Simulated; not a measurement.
# Au4Sr2As4, a composed functional: a self-consistent calculation at fixed positions

Program: an electronic-structure code (development build), plane waves with its own PAW datasets. The cell is a known structure type with other elements put in, then strained and with its atoms displaced. It was generated, and needn't be a real material.

## Input

Lengths are in Å, energies in eV and positions fractional. Keys for the starting density, mixing and convergence are left out.

```yaml
crystal:
  lattice:
    - [2.045515, 3.544928, -0.011628]
    - [-2.038973, 3.541151, -0.001469]
    - [-0.043576, -0.032433, 17.582784]
  atoms:
    - { symbol: Au, position: [0.338181, 0.338364, 0.174126] }
    - { symbol: Au, position: [0.660563, 0.670985, 0.672819] }
    - { symbol: Au, position: [0.340835, 0.329625, 0.328114] }
    - { symbol: Au, position: [0.670048, 0.661568, 0.823904] }
    - { symbol: Sr, position: [0.997935, 0.993717, 0.000758] }
    - { symbol: Sr, position: [0.997281, 0.000136, 0.499922] }
    - { symbol: As, position: [0.337802, 0.342414, 0.608491] }
    - { symbol: As, position: [0.661053, 0.669541, 0.107329] }
    - { symbol: As, position: [0.336579, 0.341888, 0.891034] }
    - { symbol: As, position: [0.677422, 0.667204, 0.393333] }
kpoints:
  mp_grid: { grid: [5, 5, 1], shift: [0.0, 0.5, 0.5] }
magnetization:
  spin_polarized: false
scf:
  occupations: { method: methfessel_paxton, width: 0.1184 }
  lower_state_search: "off"
hamiltonian:
  pseudopotentials: { kind: paw }
  xc: { exchange: { slater: 0.48, b88: 0.52 }, correlation: lyp }
basis:
  ecutwfc: 420
```

## Result

- Free energy: -78082.1760 eV per cell, -7808.2176 eV per atom (its zero depends on the PAW datasets)
- Energy extrapolated to zero smearing: -78082.1754 eV per cell
- Valence electrons: 156
- k-points at the start of the run: 13
- Spin: not polarised

Electrons near each atom are the smooth valence density's integral over a sphere (radii in Å: Au 1.40, Sr 1.40, As 1.40). The spheres may overlap, only waves up to 11 Å⁻¹ are summed, and the values aren't ionic charges.

| Atom | Electrons |
|---|---|
| Au 1 | 17.77 |
| Au 2 | 17.80 |
| Au 3 | 17.78 |
| Au 4 | 17.78 |
| Sr 5 | 8.13 |
| Sr 6 | 8.14 |
| As 7 | 14.08 |
| As 8 | 14.06 |
| As 9 | 14.04 |
| As 10 | 14.08 |

Long-wave Fourier components of the smooth valence density, as its integral over the cell times exp(-iG·r), in electrons:

| h k l | d, Å | Re | Im |
|---|---|---|---|
| 0 0 1 | 17.582 | -0.64 | 0.35 |
| 0 0 2 | 8.791 | -11.3 | -0.23 |
| 0 0 3 | 5.861 | -0.03 | -1.41 |
| 0 0 4 | 4.396 | -51.4 | -0.16 |
| 1 1 0 | 3.543 | -35.3 | 1.92 |
| 1 0 0 | 3.542 | -38.8 | 1.01 |
| 0 1 0 | 3.536 | -38.6 | 1.00 |
| 0 0 5 | 3.517 | 1.77 | -0.48 |
| 1 0 -1 | 3.476 | 15.8 | -0.38 |
| 1 1 -1 | 3.476 | -15.7 | -0.53 |
| 1 1 1 | 3.471 | 17.6 | 0.40 |
| 0 1 1 | 3.468 | -16.8 | -0.74 |
| 1 0 1 | 3.468 | -15.9 | -0.49 |
| 0 1 -1 | 3.465 | 16.3 | 1.11 |

This state isn't known to be the ground state.
